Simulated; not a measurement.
# RuTi, r2SCAN: a self-consistent calculation at fixed positions

Program: an electronic-structure code (development build), plane waves with its own PAW datasets. The cell is a known structure type with other elements put in, at an estimated volume. It was generated, and needn't be a real material.

## Input

Lengths are in Å, energies in eV and positions fractional. Keys for the starting density, mixing and convergence are left out.

```yaml
crystal:
  lattice:
    - [3.162873, 0.0, 0.0]
    - [0.0, 3.162873, 0.0]
    - [0.0, 0.0, 3.162873]
  atoms:
    - { symbol: Ru, position: [0.0, 0.0, 0.0] }
    - { symbol: Ti, position: [0.5, 0.5, 0.5] }
kpoints:
  mp_grid: { grid: [6, 6, 6], shift: [0.5, 0.5, 0.5] }
magnetization:
  spin_polarized: false
scf:
  occupations: { method: fermi_dirac, width: 0.0114 }
  lower_state_search: "off"
hamiltonian:
  pseudopotentials: { kind: paw }
  xc: r2scan
basis:
  ecutwfc: 500
```

## Result

- Free energy: -8396.5911 eV per cell, -4198.2956 eV per atom (its zero depends on the PAW datasets)
- Energy extrapolated to zero smearing: -8396.5911 eV per cell
- Valence electrons: 28
- k-points at the start of the run: 10
- Spin: not polarised

Electrons near each atom are the smooth valence density's integral over a sphere (radii in Å: Ru 1.40, Ti 1.40). The spheres may overlap, only waves up to 11 Å⁻¹ are summed, and the values aren't ionic charges.

| Atom | Electrons |
|---|---|
| Ru 1 | 15.14 |
| Ti 2 | 10.91 |

Long-wave Fourier components of the smooth valence density, as its integral over the cell times exp(-iG·r), in electrons:

| h k l | d, Å | Re | Im |
|---|---|---|---|
| 0 0 1 | 3.163 | 2.59 | 0.00 |
| 0 1 0 | 3.163 | 2.59 | 0.00 |
| 1 0 0 | 3.163 | 2.59 | 0.00 |
| 0 1 1 | 2.236 | 12.2 | 0.00 |
| 0 1 -1 | 2.236 | 12.2 | 0.00 |
| 1 0 1 | 2.236 | 12.2 | 0.00 |
| 1 0 -1 | 2.236 | 12.2 | 0.00 |
| 1 1 0 | 2.236 | 12.2 | 0.00 |
| 1 -1 0 | 2.236 | 12.2 | 0.00 |
| 1 1 1 | 1.826 | 0.62 | 0.00 |
| 1 1 -1 | 1.826 | 0.62 | 0.00 |
| 1 -1 1 | 1.826 | 0.62 | 0.00 |
| 1 -1 -1 | 1.826 | 0.62 | 0.00 |
| 0 0 2 | 1.581 | 6.80 | 0.00 |

This state isn't known to be the ground state.
